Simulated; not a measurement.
# RbHgN3O6, a composed functional: a self-consistent calculation at fixed positions

Program: an electronic-structure code (development build), plane waves with its own PAW datasets. The cell matches entry 1010349 of the Crystallography Open Database, at 0.988 times its volume per atom.

## Input

Lengths are in Å, energies in eV and positions fractional. Keys for the starting density, mixing and convergence are left out.

```yaml
crystal:
  lattice:
    - [5.428417, 0.0, 0.0]
    - [0.0, 5.428417, 0.0]
    - [0.0, 0.0, 5.428417]
  atoms:
    - { symbol: Rb, position: [0.0, 0.0, 0.0] }
    - { symbol: Hg, position: [0.5, 0.5, 0.5] }
    - { symbol: "N", position: [0.0, 0.5, 0.5] }
    - { symbol: "N", position: [0.5, 0.0, 0.5] }
    - { symbol: "N", position: [0.5, 0.5, 0.0] }
    - { symbol: O, position: [0.0, 0.24, 0.5] }
    - { symbol: O, position: [0.0, 0.76, 0.5] }
    - { symbol: O, position: [0.5, 0.0, 0.24] }
    - { symbol: O, position: [0.5, 0.0, 0.76] }
    - { symbol: O, position: [0.24, 0.5, 0.0] }
    - { symbol: O, position: [0.76, 0.5, 0.0] }
kpoints:
  mp_grid: { grid: [4, 4, 4], shift: [0.5, 0.5, 0.5] }
magnetization:
  spin_polarized: false
scf:
  occupations: { method: fermi_dirac, width: 0.0123 }
  lower_state_search: "off"
hamiltonian:
  pseudopotentials: { kind: paw }
  xc:
    exchange: { pbe: { weight: 1.0, kappa: 0.793, mu: 0.1736 } }
    correlation: pbesol
basis:
  ecutwfc: 420
```

## Result

- Free energy: -21513.7206 eV per cell, -1955.7928 eV per atom (its zero depends on the PAW datasets)
- Energy extrapolated to zero smearing: -21513.7124 eV per cell
- Valence electrons: 80
- k-points at the start of the run: 4
- Spin: not polarised

Electrons near each atom are the smooth valence density's integral over a sphere (radii in Å: Rb 1.40, Hg 1.40, N 1.02, O 0.95). The spheres may overlap, only waves up to 11 Å⁻¹ are summed, and the values aren't ionic charges.

| Atom | Electrons |
|---|---|
| Rb 1 | 7.47 |
| Hg 2 | 18.48 |
| N 3 | 5.01 |
| N 4 | 5.01 |
| N 5 | 5.01 |
| O 6 | 5.53 |
| O 7 | 5.53 |
| O 8 | 5.53 |
| O 9 | 5.53 |
| O 10 | 5.53 |
| O 11 | 5.53 |

Long-wave Fourier components of the smooth valence density, as its integral over the cell times exp(-iG·r), in electrons:

| h k l | d, Å | Re | Im |
|---|---|---|---|
| 0 0 1 | 5.428 | -13.8 | 0.00 |
| 0 1 0 | 5.428 | -13.8 | 0.00 |
| 1 0 0 | 5.428 | -13.8 | 0.00 |
| 0 1 1 | 3.838 | 6.77 | 0.00 |
| 0 1 -1 | 3.838 | 6.77 | 0.00 |
| 1 0 1 | 3.838 | 6.77 | 0.00 |
| 1 0 -1 | 3.838 | 6.77 | 0.00 |
| 1 1 0 | 3.838 | 6.77 | 0.00 |
| 1 -1 0 | 3.838 | 6.77 | 0.00 |
| 1 1 1 | 3.134 | -0.70 | 0.00 |
| 1 1 -1 | 3.134 | -0.70 | 0.00 |
| 1 -1 1 | 3.134 | -0.70 | 0.00 |
| 1 -1 -1 | 3.134 | -0.70 | 0.00 |
| 0 0 2 | 2.714 | 31.3 | 0.00 |

This state isn't known to be the ground state.
